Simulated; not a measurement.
# Ru2O4, a composed functional: a self-consistent calculation at fixed positions

Program: an electronic-structure code (development build), plane waves with its own PAW datasets. The cell matches entry 1000058 of the Crystallography Open Database, at 1.004 times its volume per atom.

## Input

Lengths are in Å, energies in eV and positions fractional. Keys for the starting density, mixing and convergence are left out.

```yaml
crystal:
  lattice:
    - [4.503379, 0.0, 0.0]
    - [0.0, 4.503379, 0.0]
    - [0.0, 0.0, 3.10944259]
  atoms:
    - { symbol: Ru, position: [0.0, 0.0, 0.0] }
    - { symbol: Ru, position: [0.5, 0.5, 0.5] }
    - { symbol: O, position: [0.3053, 0.3053, 0.0] }
    - { symbol: O, position: [0.1947, 0.8053, 0.5] }
    - { symbol: O, position: [0.6947, 0.6947, 0.0] }
    - { symbol: O, position: [0.8053, 0.1947, 0.5] }
kpoints:
  mp_grid: { grid: [4, 4, 6], shift: [0.0, 0.0, 0.5] }
magnetization:
  spin_polarized: false
scf:
  occupations: { method: fermi_dirac }
  lower_state_search: "off"
hamiltonian:
  pseudopotentials: { kind: paw }
  xc: { exchange: r2scan, correlation: pbesol }
basis:
  ecutwfc: 500
```

## Result

- Free energy: -14073.5438 eV per cell, -2345.5906 eV per atom (its zero depends on the PAW datasets)
- Energy extrapolated to zero smearing: -14073.4943 eV per cell
- Valence electrons: 56
- k-points at the start of the run: 18
- Spin: not polarised

Electrons near each atom are the smooth valence density's integral over a sphere (radii in Å: Ru 1.40, O 0.95). The spheres may overlap, only waves up to 11 Å⁻¹ are summed, and the values aren't ionic charges.

| Atom | Electrons |
|---|---|
| Ru 1 | 15.78 |
| Ru 2 | 15.78 |
| O 3 | 5.78 |
| O 4 | 5.78 |
| O 5 | 5.78 |
| O 6 | 5.78 |

Long-wave Fourier components of the smooth valence density, as its integral over the cell times exp(-iG·r), in electrons:

| h k l | d, Å | Re | Im |
|---|---|---|---|
| 1 1 0 | 3.184 | 22.0 | 0.00 |
| 1 -1 0 | 3.184 | 22.0 | 0.00 |
| 0 1 1 | 2.559 | 10.8 | 0.00 |
| 0 1 -1 | 2.559 | 10.8 | 0.00 |
| 1 0 1 | 2.559 | 10.8 | 0.00 |
| 1 0 -1 | 2.559 | 10.8 | 0.00 |
| 0 2 0 | 2.252 | 3.19 | 0.00 |
| 2 0 0 | 2.252 | 3.19 | 0.00 |
| 1 1 1 | 2.225 | -12.1 | 0.00 |
| 1 1 -1 | 2.225 | -12.1 | 0.00 |
| 1 -1 1 | 2.225 | 12.1 | 0.00 |
| 1 -1 -1 | 2.225 | 12.1 | 0.00 |
| 1 2 0 | 2.014 | 7.43 | 0.00 |
| 1 -2 0 | 2.014 | -7.43 | 0.00 |

This state isn't known to be the ground state.
